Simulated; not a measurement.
# SbPCs2Mn2, a composed functional: a self-consistent calculation at fixed positions

Program: an electronic-structure code (development build), plane waves with its own PAW datasets. The cell is a crystal's, with a point defect. It was generated, and needn't be a real material.

## Input

Lengths are in Å, energies in eV and positions fractional. Keys for the starting density, mixing and convergence are left out.

```yaml
crystal:
  lattice:
    - [4.416307, -0.049943, 0.052347]
    - [-0.049943, 4.405315, -0.022436]
    - [0.106858, -0.0458, 8.731648]
  atoms:
    - { symbol: Sb, position: [0.963838, 0.51384, 0.139228] }
    - { symbol: P, position: [0.488757, 0.011481, 0.8867] }
    - { symbol: Cs, position: [0.969087, 0.53122, 0.662853] }
    - { symbol: Cs, position: [0.54267, 0.974275, 0.335578] }
    - { symbol: Mn, position: [0.017737, 0.966555, 0.984345] }
    - { symbol: Mn, position: [0.574059, 0.49878, 0.977446] }
kpoints:
  mp_grid: { grid: [4, 4, 2], shift: [0.5, 0.0, 0.5] }
magnetization:
  spin_polarized: false
scf:
  occupations: { method: fermi_dirac }
  lower_state_search: "off"
hamiltonian:
  pseudopotentials: { kind: paw }
  xc: { exchange: r2scan, correlation: pbe }
total_charge: -2
basis:
  ecutwfc: 500
```

## Result

- Free energy: -26414.5001 eV per cell, -4402.4167 eV per atom (its zero depends on the PAW datasets)
- Energy extrapolated to zero smearing: -26414.3865 eV per cell
- Valence electrons: 70
- k-points at the start of the run: 16
- Spin: not polarised

Electrons near each atom are the smooth valence density's integral over a sphere (radii in Å: Sb 1.40, P 1.39, Cs 1.40, Mn 1.40). The spheres may overlap, only waves up to 11 Å⁻¹ are summed, and the values aren't ionic charges.

| Atom | Electrons |
|---|---|
| Sb 1 | 13.60 |
| P 2 | 4.89 |
| Cs 3 | 6.81 |
| Cs 4 | 6.84 |
| Mn 5 | 14.80 |
| Mn 6 | 14.91 |

Long-wave Fourier components of the smooth valence density, as its integral over the cell times exp(-iG·r), in electrons:

| h k l | d, Å | Re | Im |
|---|---|---|---|
| 0 0 1 | 8.729 | 33.0 | -4.43 |
| 1 0 0 | 4.415 | 9.39 | 8.98 |
| 0 1 0 | 4.404 | -8.55 | 5.12 |
| 0 0 2 | 4.365 | 17.6 | -2.18 |
| 1 0 1 | 3.978 | 7.46 | 1.58 |
| 0 1 -1 | 3.948 | -5.41 | 0.00 |
| 0 1 1 | 3.917 | -4.42 | 4.11 |
| 1 0 -1 | 3.902 | 4.13 | 7.24 |
| 1 -1 0 | 3.154 | 2.90 | -11.5 |
| 1 0 2 | 3.142 | 0.28 | -14.4 |
| 0 1 -2 | 3.116 | 1.18 | -13.9 |
| 0 1 2 | 3.085 | 2.37 | 16.7 |
| 1 1 0 | 3.083 | 2.81 | -4.65 |
| 1 0 -2 | 3.067 | -1.36 | 18.8 |

This state isn't known to be the ground state.
